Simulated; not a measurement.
# As16Pa8, a composed functional: a self-consistent calculation at fixed positions

Program: an electronic-structure code (development build), plane waves with its own PAW datasets. The cell is disordered. It was generated, and needn't be a real material.

## Input

Lengths are in Å, energies in eV and positions fractional. Keys for the starting density, mixing and convergence are left out.

```yaml
crystal:
  lattice:
    - [8.177892, -0.423576, 0.004716]
    - [2.262957, 7.540003, -1.051646]
    - [-0.321077, 1.867498, 8.792978]
  atoms:
    - { symbol: As, position: [0.035529, 0.877619, 0.185333] }
    - { symbol: As, position: [0.995835, 0.191878, 0.231341] }
    - { symbol: As, position: [0.125612, 0.997876, 0.702614] }
    - { symbol: As, position: [0.058647, 0.540435, 0.934124] }
    - { symbol: As, position: [0.46558, 0.431738, 0.073306] }
    - { symbol: As, position: [0.859404, 0.670954, 0.121403] }
    - { symbol: As, position: [0.85562, 0.863192, 0.641335] }
    - { symbol: As, position: [0.308681, 0.75388, 0.331287] }
    - { symbol: As, position: [0.355218, 0.096764, 0.212624] }
    - { symbol: As, position: [0.983559, 0.861993, 0.89791] }
    - { symbol: As, position: [0.165634, 0.557913, 0.19521] }
    - { symbol: As, position: [0.527804, 0.970159, 0.667289] }
    - { symbol: As, position: [0.562412, 0.362159, 0.667842] }
    - { symbol: As, position: [0.245596, 0.080809, 0.466601] }
    - { symbol: As, position: [0.323359, 0.362548, 0.408361] }
    - { symbol: As, position: [0.920206, 0.29182, 0.962742] }
    - { symbol: Pa, position: [0.684308, 0.149572, 0.415961] }
    - { symbol: Pa, position: [0.341533, 0.816639, 0.005714] }
    - { symbol: Pa, position: [0.958378, 0.360659, 0.592935] }
    - { symbol: Pa, position: [0.23554, 0.629085, 0.633854] }
    - { symbol: Pa, position: [0.310108, 0.234067, 0.844819] }
    - { symbol: Pa, position: [0.676496, 0.713044, 0.40286] }
    - { symbol: Pa, position: [0.697009, 0.625963, 0.825338] }
    - { symbol: Pa, position: [0.684557, 0.044887, 0.047565] }
kpoints:
  mp_grid: { grid: [3, 3, 2], shift: [0.5, 0.5, 0.5] }
magnetization:
  spin_polarized: false
scf:
  occupations: { method: fermi_dirac }
  lower_state_search: "off"
hamiltonian:
  pseudopotentials: { kind: paw }
  xc: { exchange: r2scan, correlation: pbe }
basis:
  ecutwfc: 500
```

## Result

- Free energy: -187063.9537 eV per cell, -7794.3314 eV per atom (its zero depends on the PAW datasets)
- Energy extrapolated to zero smearing: -187063.3921 eV per cell
- Valence electrons: 344
- k-points at the start of the run: 9
- Spin: not polarised

Electrons near each atom are the smooth valence density's integral over a sphere (radii in Å: As 1.40, Pa 1.40). The spheres may overlap, only waves up to 11 Å⁻¹ are summed, and the values aren't ionic charges.

| Atom | Electrons |
|---|---|
| As 1 | 14.41 |
| As 2 | 14.06 |
| As 3 | 14.36 |
| As 4 | 14.43 |
| As 5 | 14.03 |
| As 6 | 14.38 |
| As 7 | 14.28 |
| As 8 | 14.31 |
| As 9 | 14.13 |
| As 10 | 14.40 |
| As 11 | 14.34 |
| As 12 | 14.11 |
| As 13 | 14.18 |
| As 14 | 14.18 |
| As 15 | 14.18 |
| As 16 | 14.17 |
| Pa 17 | 9.63 |
| Pa 18 | 9.68 |
| Pa 19 | 9.63 |
| Pa 20 | 9.61 |
| Pa 21 | 9.67 |
| Pa 22 | 9.59 |
| Pa 23 | 9.66 |
| Pa 24 | 9.64 |

Long-wave Fourier components of the smooth valence density, as its integral over the cell times exp(-iG·r), in electrons:

| h k l | d, Å | Re | Im |
|---|---|---|---|
| 0 0 1 | 8.963 | 14.3 | -8.41 |
| 1 0 0 | 7.944 | 25.7 | -32.8 |
| 0 1 0 | 7.700 | 14.9 | 5.13 |
| 1 1 0 | 6.336 | -4.75 | 21.4 |
| 1 0 -1 | 6.134 | 59.3 | 12.5 |
| 0 1 1 | 6.055 | -20.6 | 18.0 |
| 1 0 1 | 5.772 | 5.74 | 9.42 |
| 0 1 -1 | 5.648 | -19.8 | 10.3 |
| 1 1 1 | 5.196 | 4.98 | 7.62 |
| 1 1 -1 | 5.152 | 0.29 | 14.1 |
| 1 -1 0 | 4.968 | 13.7 | -21.3 |
| 1 -1 -1 | 4.508 | -22.8 | -13.4 |
| 0 0 2 | 4.482 | -9.91 | -26.7 |
| 1 -1 1 | 4.199 | 0.67 | 2.51 |

This state isn't known to be the ground state.
